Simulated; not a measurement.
# Se4Tl3Nb, HSE06: a self-consistent calculation at fixed positions

Program: an electronic-structure code (development build), plane waves with its own PAW datasets. The cell is a known structure type with other elements put in, then strained and with its atoms displaced. It was generated, and needn't be a real material.

## Input

Lengths are in Å, energies in eV and positions fractional. Keys for the starting density, mixing and convergence are left out.

```yaml
crystal:
  lattice:
    - [-3.98118, 4.02844, 3.934463]
    - [4.065113, -3.936403, 3.926358]
    - [3.916013, 3.871237, -3.842426]
  atoms:
    - { symbol: Se, position: [0.359274, 0.360412, 0.358481] }
    - { symbol: Se, position: [0.644142, 0.003481, 0.003907] }
    - { symbol: Se, position: [0.996618, 0.985643, 0.640364] }
    - { symbol: Se, position: [0.995282, 0.637277, 0.996753] }
    - { symbol: Tl, position: [0.991082, 0.492127, 0.507299] }
    - { symbol: Tl, position: [0.496102, 0.004256, 0.500932] }
    - { symbol: Tl, position: [0.506138, 0.49641, 0.009447] }
    - { symbol: Nb, position: [0.00482, 0.996265, 0.002256] }
kpoints:
  mp_grid: { grid: [2, 2, 2], shift: [0, 0, 0] }
magnetization:
  spin_polarized: false
scf:
  occupations: { method: fermi_dirac }
hamiltonian:
  pseudopotentials: { kind: paw }
  xc: hse06
basis:
  ecutwfc: 420
```

## Result

The hybrid ran on the mesh above. Its free energy and density were then corrected to a 3×3×3 mesh, by adding the change that a PBE run showed between the two meshes.

- Free energy: -60784.2370 eV per cell, -7598.0296 eV per atom (its zero depends on the PAW datasets)
- Valence electrons: 116
- k-points at the start of the run: 8
- Spin: not polarised

Electrons near each atom are the smooth valence density's integral over a sphere (radii in Å: Se 1.40, Tl 1.40, Nb 1.40). The spheres may overlap, only waves up to 11 Å⁻¹ are summed, and the values aren't ionic charges.

| Atom | Electrons |
|---|---|
| Se 1 | 15.01 |
| Se 2 | 14.99 |
| Se 3 | 15.05 |
| Se 4 | 15.04 |
| Tl 5 | 11.15 |
| Tl 6 | 11.14 |
| Tl 7 | 11.15 |
| Nb 8 | 11.31 |

Long-wave Fourier components of the smooth valence density, as the integral over the cell of the density times exp(-iG·r), in electrons:

| h k l | d, Å | Re | Im |
|---|---|---|---|
| 1 -1 0 | 5.661 | 10.3 | -2.74 |
| 0 1 0 | 5.660 | 9.95 | 0.04 |
| 1 0 0 | 5.637 | 10.5 | 1.34 |
| 0 0 1 | 5.566 | 10.3 | -0.34 |
| 1 0 -1 | 5.540 | 10.5 | -1.25 |
| 0 1 -1 | 5.506 | 11.2 | -0.14 |
| 1 -1 -1 | 3.990 | 1.73 | 1.06 |
| 1 -1 1 | 3.949 | 3.96 | -1.17 |
| 1 1 -1 | 3.929 | 3.47 | 0.95 |
| 1 -2 0 | 3.272 | -5.98 | 26.2 |
| 0 1 1 | 3.262 | -6.82 | 28.2 |
| 2 -1 0 | 3.259 | -5.51 | -29.6 |
| 1 1 0 | 3.259 | -5.66 | 29.3 |
| 2 -1 -1 | 3.251 | -5.92 | -28.8 |

This state isn't known to be the ground state.
